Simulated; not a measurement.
# YBaFe2O5, a composed functional: a self-consistent calculation at fixed positions

Program: an electronic-structure code (development build), plane waves with its own PAW datasets. The cell is strained, with displaced atoms. It was generated, and needn't be a real material.

## Input

Lengths are in Å, energies in eV and positions fractional. Keys for the starting density, mixing and convergence are left out.

```yaml
crystal:
  lattice:
    - [4.042727, 0.021968, 0.029001]
    - [0.021857, 3.943876, -0.03272]
    - [0.05578, -0.063252, 7.504886]
  atoms:
    - { symbol: "Y", position: [0.989507, 0.012892, 0.494713] }
    - { symbol: Ba, position: [0.997484, 0.989754, 0.999299] }
    - { symbol: Fe, position: [0.501611, 0.500533, 0.263982] }
    - { symbol: Fe, position: [0.488044, 0.511475, 0.713928] }
    - { symbol: O, position: [0.502705, 0.485938, 0.98437] }
    - { symbol: O, position: [0.485592, 0.013889, 0.316963] }
    - { symbol: O, position: [0.482996, 0.976181, 0.699674] }
    - { symbol: O, position: [0.001118, 0.49716, 0.307322] }
    - { symbol: O, position: [0.989556, 0.485615, 0.692619] }
kpoints:
  mp_grid: { grid: [5, 5, 3], shift: [0.5, 0.5, 0.0] }
magnetization:
  spin_polarized: false
scf:
  occupations: { method: fermi_dirac, width: 0.0294 }
  lower_state_search: "off"
hamiltonian:
  pseudopotentials: { kind: paw }
  xc:
    exchange: { pbe: { weight: 1.0, kappa: 1.242, mu: 0.2131 } }
    correlation: pbesol
basis:
  ecutwfc: 420
```

## Result

- Free energy: -21641.1643 eV per cell, -2404.5738 eV per atom (its zero depends on the PAW datasets)
- Energy extrapolated to zero smearing: -21641.1410 eV per cell
- Valence electrons: 83
- k-points at the start of the run: 38
- Spin: not polarised

Electrons near each atom are the smooth valence density's integral over a sphere (radii in Å: Y 1.40, Ba 1.40, Fe 1.40, O 0.95). The spheres may overlap, only waves up to 11 Å⁻¹ are summed, and the values aren't ionic charges.

| Atom | Electrons |
|---|---|
| Y 1 | 8.83 |
| Ba 2 | 7.38 |
| Fe 3 | 15.85 |
| Fe 4 | 16.09 |
| O 5 | 5.59 |
| O 6 | 5.66 |
| O 7 | 5.67 |
| O 8 | 5.65 |
| O 9 | 5.65 |

Long-wave Fourier components of the smooth valence density, as the integral over the cell of the density times exp(-iG·r), in electrons:

| h k l | d, Å | Re | Im |
|---|---|---|---|
| 0 0 1 | 7.503 | -8.39 | 0.18 |
| 1 0 0 | 4.042 | -18.9 | -0.93 |
| 0 1 0 | 3.943 | -19.0 | 0.05 |
| 0 0 2 | 3.752 | -22.4 | -1.06 |
| 1 0 1 | 3.581 | -1.95 | -0.34 |
| 1 0 -1 | 3.537 | -3.52 | 0.71 |
| 0 1 -1 | 3.515 | -1.26 | 0.48 |
| 0 1 1 | 3.467 | -4.35 | 0.10 |
| 1 1 0 | 2.838 | 17.1 | -1.50 |
| 1 -1 0 | 2.807 | 16.7 | 1.29 |
| 1 0 2 | 2.770 | 23.5 | 3.18 |
| 0 1 -2 | 2.741 | 23.0 | -4.24 |
| 1 0 -2 | 2.730 | 23.6 | -0.20 |
| 0 1 2 | 2.696 | 24.3 | 1.76 |

This state isn't known to be the ground state. Spin polarisation was switched off, and a magnetic state may lie much lower.
